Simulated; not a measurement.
# H2Mg4OsO4, r2SCAN: a self-consistent calculation at fixed positions

Program: an electronic-structure code (development build), plane waves with its own PAW datasets. The cell is a crystal's, with a point defect. It was generated, and needn't be a real material.

## Input

Lengths are in Å, energies in eV and positions fractional. Keys for the starting density, mixing and convergence are left out.

```yaml
crystal:
  lattice:
    - [3.068559, 0.050688, 0.062953]
    - [-1.490383, 2.632155, -0.104506]
    - [0.255325, -0.342011, 12.102541]
  atoms:
    - { symbol: H, position: [0.313123, 0.665227, 0.464569] }
    - { symbol: H, position: [0.64822, 0.314652, 0.53424] }
    - { symbol: Mg, position: [0.025847, 0.038352, 0.712932] }
    - { symbol: Mg, position: [0.961584, 0.955913, 0.302673] }
    - { symbol: Mg, position: [0.711895, 0.374271, 0.900494] }
    - { symbol: Mg, position: [0.348652, 0.6603, 0.09916] }
    - { symbol: Os, position: [0.691819, 0.321704, 0.212167] }
    - { symbol: O, position: [0.359613, 0.699646, 0.811289] }
    - { symbol: O, position: [0.324772, 0.67671, 0.389446] }
    - { symbol: O, position: [0.667047, 0.346321, 0.61591] }
    - { symbol: O, position: [0.019372, 0.949275, 0.001479] }
kpoints:
  mp_grid: { grid: [7, 7, 2], shift: [0.5, 0.0, 0.0] }
magnetization:
  spin_polarized: false
scf:
  occupations: { method: fermi_dirac }
  lower_state_search: "off"
hamiltonian:
  pseudopotentials: { kind: paw }
  xc: r2scan
basis:
  ecutwfc: 500
```

## Result

- Free energy: -21407.4574 eV per cell, -1946.1325 eV per atom (its zero depends on the PAW datasets)
- Energy extrapolated to zero smearing: -21407.3969 eV per cell
- Valence electrons: 82
- k-points at the start of the run: 50
- Spin: not polarised

Electrons near each atom are the smooth valence density's integral over a sphere (radii in Å: H 0.66, Mg 1.40, Os 1.40, O 0.95). The spheres may overlap, only waves up to 11 Å⁻¹ are summed, and the values aren't ionic charges.

| Atom | Electrons |
|---|---|
| H 1 | 1.22 |
| H 2 | 1.00 |
| Mg 3 | 9.54 |
| Mg 4 | 11.77 |
| Mg 5 | 9.84 |
| Mg 6 | 10.60 |
| Os 7 | 15.90 |
| O 8 | 5.83 |
| O 9 | 6.00 |
| O 10 | 5.90 |
| O 11 | 5.80 |

Long-wave Fourier components of the smooth valence density, as its integral over the cell times exp(-iG·r), in electrons:

| h k l | d, Å | Re | Im |
|---|---|---|---|
| 0 0 1 | 12.080 | 11.3 | -9.19 |
| 0 0 2 | 6.040 | -17.0 | -1.19 |
| 0 0 3 | 4.027 | 4.36 | 4.64 |
| 0 0 4 | 3.020 | -3.52 | 2.22 |
| 1 0 0 | 2.695 | 1.78 | 5.37 |
| 0 1 0 | 2.653 | -0.82 | -0.52 |
| 1 0 1 | 2.635 | -1.19 | 2.60 |
| 1 0 -1 | 2.625 | -3.19 | -0.86 |
| 0 1 -1 | 2.623 | -7.56 | -0.02 |
| 1 -1 0 | 2.615 | -1.39 | -3.78 |
| 1 -1 1 | 2.591 | -1.26 | 1.99 |
| 0 1 1 | 2.561 | -0.55 | 2.60 |
| 1 -1 -1 | 2.522 | -5.37 | -4.28 |
| 0 1 -2 | 2.482 | -1.67 | 4.07 |

This state isn't known to be the ground state.
